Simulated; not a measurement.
# VBaO3, r2SCANh: a self-consistent calculation at fixed positions

Program: an electronic-structure code (development build), plane waves with its own PAW datasets. The cell is a known structure type with other elements put in, at an estimated volume. It was generated, and needn't be a real material.

## Input

Lengths are in Å, energies in eV and positions fractional. Keys for the starting density, mixing and convergence are left out.

```yaml
crystal:
  lattice:
    - [4.161359, 0.0, 0.0]
    - [0.0, 4.161359, 0.0]
    - [0.0, 0.0, 4.161359]
  atoms:
    - { symbol: V, position: [0.0, 0.0, 0.0], spin: 2.0 }
    - { symbol: Ba, position: [0.5, 0.5, 0.5] }
    - { symbol: O, position: [0.5, 0.0, 0.0] }
    - { symbol: O, position: [0.0, 0.5, 0.0] }
    - { symbol: O, position: [0.0, 0.0, 0.5] }
kpoints:
  mp_grid: { grid: [4, 4, 4], shift: [0, 0, 0] }
magnetization:
  spin_polarized: true
scf:
  occupations: { method: fermi_dirac, width: 0.0163 }
hamiltonian:
  pseudopotentials: { kind: paw }
  xc: r2scanh
basis:
  ecutwfc: 500
```

## Result

- Free energy: -10591.9153 eV per cell, -2118.3831 eV per atom (its zero depends on the PAW datasets)
- Energy extrapolated to zero smearing: -10591.9149 eV per cell
- Valence electrons: 41
- k-points at the start of the run: 10
- Spin: collinear
- Total spin moment of the cell: about 1.0 μB

Electrons near each atom are the smooth valence density's integral over a sphere (radii in Å: V 1.40, Ba 1.40, O 0.95). The spheres may overlap, only waves up to 11 Å⁻¹ are summed, and the values aren't ionic charges. The spin moments are the program's own, from other spheres that don't overlap.

| Atom | Electrons | Spin moment, μB |
|---|---|---|
| V 1 | 12.16 | 0.97 |
| Ba 2 | 7.35 | 0.00 |
| O 3 | 5.64 | -0.05 |
| O 4 | 5.64 | -0.05 |
| O 5 | 5.64 | -0.05 |

Long-wave Fourier components of the smooth valence density, as its integral over the cell times exp(-iG·r), in electrons:

| h k l | d, Å | Re | Im |
|---|---|---|---|
| 0 0 1 | 4.161 | 9.57 | 0.00 |
| 0 1 0 | 4.161 | 9.57 | 0.00 |
| 1 0 0 | 4.161 | 9.57 | 0.00 |
| 0 1 1 | 2.942 | 6.82 | 0.00 |
| 0 1 -1 | 2.942 | 6.73 | 0.00 |
| 1 0 1 | 2.942 | 6.73 | 0.00 |
| 1 0 -1 | 2.942 | 6.82 | 0.00 |
| 1 1 0 | 2.942 | 6.82 | 0.00 |
| 1 -1 0 | 2.942 | 6.73 | 0.00 |
| 1 1 1 | 2.403 | -6.54 | 0.00 |
| 1 1 -1 | 2.403 | -6.54 | 0.00 |
| 1 -1 1 | 2.403 | -6.61 | 0.00 |
| 1 -1 -1 | 2.403 | -6.54 | 0.00 |
| 0 0 2 | 2.081 | 16.6 | 0.00 |

This state isn't known to be the ground state. A hybrid can settle in a wrong state on a partly filled d or f shell, so these values are doubtful.
